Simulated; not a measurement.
# Sc6Os2C8, PBE: a self-consistent calculation at fixed positions

Program: an electronic-structure code (development build), plane waves with its own PAW datasets. The cell matches entry 4302612 of the Crystallography Open Database, at 1.043 times its volume per atom.

## Input

Lengths are in Å, energies in eV and positions fractional. Keys for the starting density, mixing and convergence are left out.

```yaml
crystal:
  lattice:
    - [0.0, 4.548756, 0.0]
    - [6.487575, -2.274378, 0.0]
    - [1.75381, 0.0, -6.514418]
  atoms:
    - { symbol: Sc, position: [0.5, 0.0, 0.0] }
    - { symbol: Sc, position: [0.5, 0.0, 0.5] }
    - { symbol: Sc, position: [0.18996, 0.37992, 0.9041] }
    - { symbol: Sc, position: [0.81004, 0.62008, 0.0959] }
    - { symbol: Sc, position: [0.19208, 0.38416, 0.4024] }
    - { symbol: Sc, position: [0.80792, 0.61584, 0.5976] }
    - { symbol: Os, position: [0.99968, 0.99936, 0.7379] }
    - { symbol: Os, position: [0.00032, 0.00064, 0.2621] }
    - { symbol: C, position: [0.7906, 0.2568, 0.685] }
    - { symbol: C, position: [0.5338, 0.7432, 0.315] }
    - { symbol: C, position: [0.2094, 0.7432, 0.315] }
    - { symbol: C, position: [0.4662, 0.2568, 0.685] }
    - { symbol: C, position: [0.5326, 0.7414, 0.814] }
    - { symbol: C, position: [0.7912, 0.2586, 0.186] }
    - { symbol: C, position: [0.4674, 0.2586, 0.186] }
    - { symbol: C, position: [0.2088, 0.7414, 0.814] }
kpoints:
  mp_grid: { grid: [4, 3, 3], shift: [0.0, 0.0, 0.5] }
magnetization:
  spin_polarized: false
scf:
  occupations: { method: fermi_dirac }
  lower_state_search: "off"
hamiltonian:
  pseudopotentials: { kind: paw }
  xc: pbe
basis:
  ecutwfc: 420
```

## Result

- Free energy: -37598.5135 eV per cell, -2349.9071 eV per atom (its zero depends on the PAW datasets)
- Energy extrapolated to zero smearing: -37598.4489 eV per cell
- Valence electrons: 130
- k-points at the start of the run: 19
- Spin: not polarised

Electrons near each atom are the smooth valence density's integral over a sphere (radii in Å: Sc 1.40, Os 1.40, C 1.06). The spheres may overlap, only waves up to 11 Å⁻¹ are summed, and the values aren't ionic charges.

| Atom | Electrons |
|---|---|
| Sc 1 | 9.88 |
| Sc 2 | 9.97 |
| Sc 3 | 9.79 |
| Sc 4 | 9.79 |
| Sc 5 | 9.82 |
| Sc 6 | 9.82 |
| Os 7 | 15.02 |
| Os 8 | 15.02 |
| C 9 | 4.05 |
| C 10 | 4.05 |
| C 11 | 4.05 |
| C 12 | 4.05 |
| C 13 | 4.05 |
| C 14 | 4.05 |
| C 15 | 4.05 |
| C 16 | 4.05 |

Long-wave Fourier components of the smooth valence density, as its integral over the cell times exp(-iG·r), in electrons:

| h k l | d, Å | Re | Im |
|---|---|---|---|
| 0 0 1 | 6.514 | -2.11 | 0.00 |
| 0 1 0 | 6.264 | 17.5 | 0.00 |
| 0 1 1 | 5.248 | -1.92 | 0.00 |
| 1 0 0 | 4.276 | 10.7 | 0.00 |
| 1 -1 0 | 4.276 | 10.7 | 0.00 |
| 0 1 -1 | 4.023 | -1.63 | 0.00 |
| 1 0 1 | 3.729 | -1.62 | 0.00 |
| 1 -1 -1 | 3.729 | -1.62 | 0.00 |
| 1 0 -1 | 3.437 | -1.20 | 0.00 |
| 1 -1 1 | 3.437 | -1.20 | 0.00 |
| 0 0 2 | 3.257 | -10.4 | 0.00 |
| 0 1 2 | 3.257 | -9.61 | 0.00 |
| 0 2 1 | 3.162 | -1.83 | 0.00 |
| 0 2 0 | 3.132 | 15.0 | 0.00 |

This state isn't known to be the ground state.
